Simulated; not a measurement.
# Ga3Rh3Ce3, PBE +U: a self-consistent calculation at fixed positions

Program: an electronic-structure code (development build), plane waves with its own PAW datasets. The cell is disordered. It was generated, and needn't be a real material.

## Input

Lengths are in Å, energies in eV and positions fractional. Keys for the starting density, mixing and convergence are left out.

```yaml
crystal:
  lattice:
    - [6.232074, 0.647353, 1.155675]
    - [-0.503862, 6.952685, -1.317241]
    - [-0.346837, -0.02838, 4.942993]
  atoms:
    - { symbol: Ga, position: [0.395245, 0.061186, 0.474449] }
    - { symbol: Ga, position: [0.019783, 0.124227, 0.57362] }
    - { symbol: Ga, position: [0.173942, 0.811626, 0.642831] }
    - { symbol: Rh, position: [0.510119, 0.376343, 0.335911] }
    - { symbol: Rh, position: [0.007188, 0.058631, 0.059963] }
    - { symbol: Rh, position: [0.690159, 0.31093, 0.805177] }
    - { symbol: Ce, position: [0.832525, 0.68848, 0.309856] }
    - { symbol: Ce, position: [0.23391, 0.445421, 0.892708] }
    - { symbol: Ce, position: [0.559006, 0.909134, 0.909829] }
kpoints:
  mp_grid: { grid: [3, 3, 4], shift: [0.5, 0.5, 0.0] }
magnetization:
  spin_polarized: false
scf:
  occupations: { method: fermi_dirac }
hamiltonian:
  pseudopotentials: { kind: paw }
  xc: pbe
  hubbard:
    projectors: all-electron-ortho-atomic
    sites: [{ species: Ce, l: f, u: 6.18, j: 0.62 }]
basis:
  ecutwfc: 420
```

## Result

- Free energy: -50277.7554 eV per cell, -5586.4173 eV per atom (its zero depends on the PAW datasets)
- Energy extrapolated to zero smearing: -50277.4712 eV per cell
- Valence electrons: 126
- k-points at the start of the run: 19
- Spin: not polarised

Electrons near each atom are the smooth valence density's integral over a sphere (radii in Å: Ga 1.40, Rh 1.40, Ce 1.40). The spheres may overlap, only waves up to 11 Å⁻¹ are summed, and the values aren't ionic charges.

| Atom | Electrons |
|---|---|
| Ga 1 | 12.26 |
| Ga 2 | 12.34 |
| Ga 3 | 12.21 |
| Rh 4 | 16.11 |
| Rh 5 | 16.14 |
| Rh 6 | 16.06 |
| Ce 7 | 9.30 |
| Ce 8 | 9.27 |
| Ce 9 | 9.32 |

Eigenvalues of the Hubbard occupation matrices (for one spin):

- Ce 7 4f: 0.00 0.00 0.01 0.01 0.01 0.01 0.42
- Ce 8 4f: 0.01 0.01 0.01 0.01 0.01 0.01 0.38
- Ce 9 4f: 0.01 0.01 0.01 0.01 0.01 0.01 0.38

Long-wave Fourier components of the smooth valence density, as its integral over the cell times exp(-iG·r), in electrons:

| h k l | d, Å | Re | Im |
|---|---|---|---|
| 0 1 0 | 6.970 | 17.1 | -21.7 |
| 1 0 0 | 6.330 | -0.95 | -2.47 |
| 0 0 1 | 4.838 | -7.19 | 9.64 |
| 1 1 0 | 4.728 | 25.9 | -0.63 |
| 1 -1 0 | 4.645 | 10.4 | -19.0 |
| 0 1 -1 | 4.375 | -5.73 | -5.93 |
| 1 0 1 | 4.073 | 11.4 | 16.6 |
| 1 -1 1 | 3.763 | -5.21 | -1.41 |
| 0 1 1 | 3.667 | -1.79 | 4.53 |
| 1 0 -1 | 3.650 | 3.45 | 5.34 |
| 0 2 0 | 3.485 | 3.30 | 7.30 |
| 1 1 -1 | 3.454 | -2.53 | -8.77 |
| 1 1 1 | 3.312 | 8.37 | 14.7 |
| 2 0 0 | 3.165 | 16.5 | -11.0 |

This state isn't known to be the ground state.
